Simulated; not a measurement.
# Bi2PrBrO4, PBE: a self-consistent calculation at fixed positions

Program: an electronic-structure code (development build), plane waves with its own PAW datasets. The cell matches entry 1526509 of the Crystallography Open Database, at 1.028 times its volume per atom.

## Input

Lengths are in Å, energies in eV and positions fractional. Keys for the starting density, mixing and convergence are left out.

```yaml
crystal:
  lattice:
    - [3.973963, 0.0, 0.0]
    - [0.0, 3.973963, 0.0]
    - [0.0, 0.0, 9.316484]
  atoms:
    - { symbol: Bi, position: [0.5, 0.5, 0.7234] }
    - { symbol: Bi, position: [0.5, 0.5, 0.2766] }
    - { symbol: Pr, position: [0.0, 0.0, 0.0] }
    - { symbol: Br, position: [0.0, 0.0, 0.5] }
    - { symbol: O, position: [0.5, 0.0, 0.84] }
    - { symbol: O, position: [0.0, 0.5, 0.84] }
    - { symbol: O, position: [0.5, 0.0, 0.16] }
    - { symbol: O, position: [0.0, 0.5, 0.16] }
kpoints:
  mp_grid: { grid: [5, 5, 2], shift: [0.0, 0.0, 0.5] }
magnetization:
  spin_polarized: false
scf:
  occupations: { method: fermi_dirac }
  lower_state_search: "off"
hamiltonian:
  pseudopotentials: { kind: paw }
  xc: pbe
basis:
  ecutwfc: 420
```

## Result

- Free energy: -36785.4840 eV per cell, -4598.1855 eV per atom (its zero depends on the PAW datasets)
- Energy extrapolated to zero smearing: -36785.2345 eV per cell
- Valence electrons: 74
- k-points at the start of the run: 6
- Spin: not polarised

Electrons near each atom are the smooth valence density's integral over a sphere (radii in Å: Bi 1.40, Pr 1.40, Br 1.40, O 0.95). The spheres may overlap, only waves up to 11 Å⁻¹ are summed, and the values aren't ionic charges.

| Atom | Electrons |
|---|---|
| Bi 1 | 12.68 |
| Bi 2 | 12.68 |
| Pr 3 | 10.38 |
| Br 4 | 6.05 |
| O 5 | 5.66 |
| O 6 | 5.66 |
| O 7 | 5.66 |
| O 8 | 5.66 |

Long-wave Fourier components of the smooth valence density, as its integral over the cell times exp(-iG·r), in electrons:

| h k l | d, Å | Re | Im |
|---|---|---|---|
| 0 0 1 | 9.316 | 13.2 | 0.00 |
| 0 0 2 | 4.658 | -16.3 | 0.00 |
| 0 1 0 | 3.974 | -7.76 | 0.00 |
| 1 0 0 | 3.974 | -7.76 | 0.00 |
| 0 1 1 | 3.655 | 6.48 | 0.00 |
| 0 1 -1 | 3.655 | 6.48 | 0.00 |
| 1 0 1 | 3.655 | 6.48 | 0.00 |
| 1 0 -1 | 3.655 | 6.48 | 0.00 |
| 0 0 3 | 3.106 | -7.71 | 0.00 |
| 0 1 2 | 3.023 | 23.5 | 0.00 |
| 0 1 -2 | 3.023 | 23.5 | 0.00 |
| 1 0 2 | 3.023 | 23.5 | 0.00 |
| 1 0 -2 | 3.023 | 23.5 | 0.00 |
| 1 1 0 | 2.810 | 4.89 | 0.00 |

This state isn't known to be the ground state.
